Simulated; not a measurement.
# IAs2Ni2O8, PBEsol: a self-consistent calculation at fixed positions

Program: an electronic-structure code (development build), plane waves with its own PAW datasets. The cell is a known structure type with other elements put in, at an estimated volume. It was generated, and needn't be a real material.

## Input

Lengths are in Å, energies in eV and positions fractional. Keys for the starting density, mixing and convergence are left out.

```yaml
crystal:
  lattice:
    - [5.073715, 0.0, 0.0]
    - [-2.536858, 4.393971, 0.0]
    - [-2.536858, 1.464657, 8.074851]
  atoms:
    - { symbol: I, position: [0.0, 0.0, 0.0] }
    - { symbol: As, position: [0.427, 0.573, 0.281] }
    - { symbol: As, position: [0.573, 0.427, 0.719] }
    - { symbol: Ni, position: [0.167, 0.833, 0.501] }
    - { symbol: Ni, position: [0.833, 0.167, 0.499] }
    - { symbol: O, position: [0.355, 0.645, 0.065] }
    - { symbol: O, position: [0.645, 0.355, 0.935] }
    - { symbol: O, position: [0.441, 0.215, 0.339] }
    - { symbol: O, position: [0.785, 0.887, 0.339] }
    - { symbol: O, position: [0.113, 0.559, 0.339] }
    - { symbol: O, position: [0.559, 0.785, 0.661] }
    - { symbol: O, position: [0.215, 0.113, 0.661] }
    - { symbol: O, position: [0.887, 0.441, 0.661] }
kpoints:
  mp_grid: { grid: [4, 4, 3], shift: [0.0, 0.0, 0.5] }
magnetization:
  spin_polarized: false
scf:
  occupations: { method: fermi_dirac, width: 0.0364 }
  lower_state_search: "off"
hamiltonian:
  pseudopotentials: { kind: paw }
  xc: pbesol
basis:
  ecutwfc: 420
```

## Result

- Free energy: -33142.1898 eV per cell, -2549.3992 eV per atom (its zero depends on the PAW datasets)
- Energy extrapolated to zero smearing: -33142.1511 eV per cell
- Valence electrons: 131
- k-points at the start of the run: 26
- Spin: not polarised

Electrons near each atom are the smooth valence density's integral over a sphere (radii in Å: I 1.40, As 1.40, Ni 1.38, O 0.95). The spheres may overlap, only waves up to 11 Å⁻¹ are summed, and the values aren't ionic charges.

| Atom | Electrons |
|---|---|
| I 1 | 14.72 |
| As 2 | 15.84 |
| As 3 | 15.84 |
| Ni 4 | 17.41 |
| Ni 5 | 17.41 |
| O 6 | 5.52 |
| O 7 | 5.52 |
| O 8 | 5.62 |
| O 9 | 5.62 |
| O 10 | 5.62 |
| O 11 | 5.62 |
| O 12 | 5.62 |
| O 13 | 5.62 |

Long-wave Fourier components of the smooth valence density, as its integral over the cell times exp(-iG·r), in electrons:

| h k l | d, Å | Re | Im |
|---|---|---|---|
| 0 0 1 | 8.075 | -31.7 | 0.00 |
| 0 1 0 | 4.323 | 1.08 | 0.00 |
| 1 0 0 | 4.323 | 1.08 | 0.00 |
| 1 -1 -1 | 4.323 | 1.08 | 0.00 |
| 0 1 1 | 4.131 | 8.70 | 0.00 |
| 1 0 -1 | 4.131 | 8.70 | 0.00 |
| 1 -1 0 | 4.131 | 8.70 | 0.00 |
| 0 0 2 | 4.037 | 14.8 | 0.00 |
| 0 1 -1 | 3.557 | -17.5 | 0.00 |
| 1 0 1 | 3.557 | -17.5 | 0.00 |
| 1 -1 -2 | 3.557 | -17.5 | 0.00 |
| 0 1 2 | 3.255 | 39.3 | 0.00 |
| 1 -1 1 | 3.255 | 39.3 | 0.00 |
| 1 0 -2 | 3.255 | 39.3 | 0.00 |

This state isn't known to be the ground state.
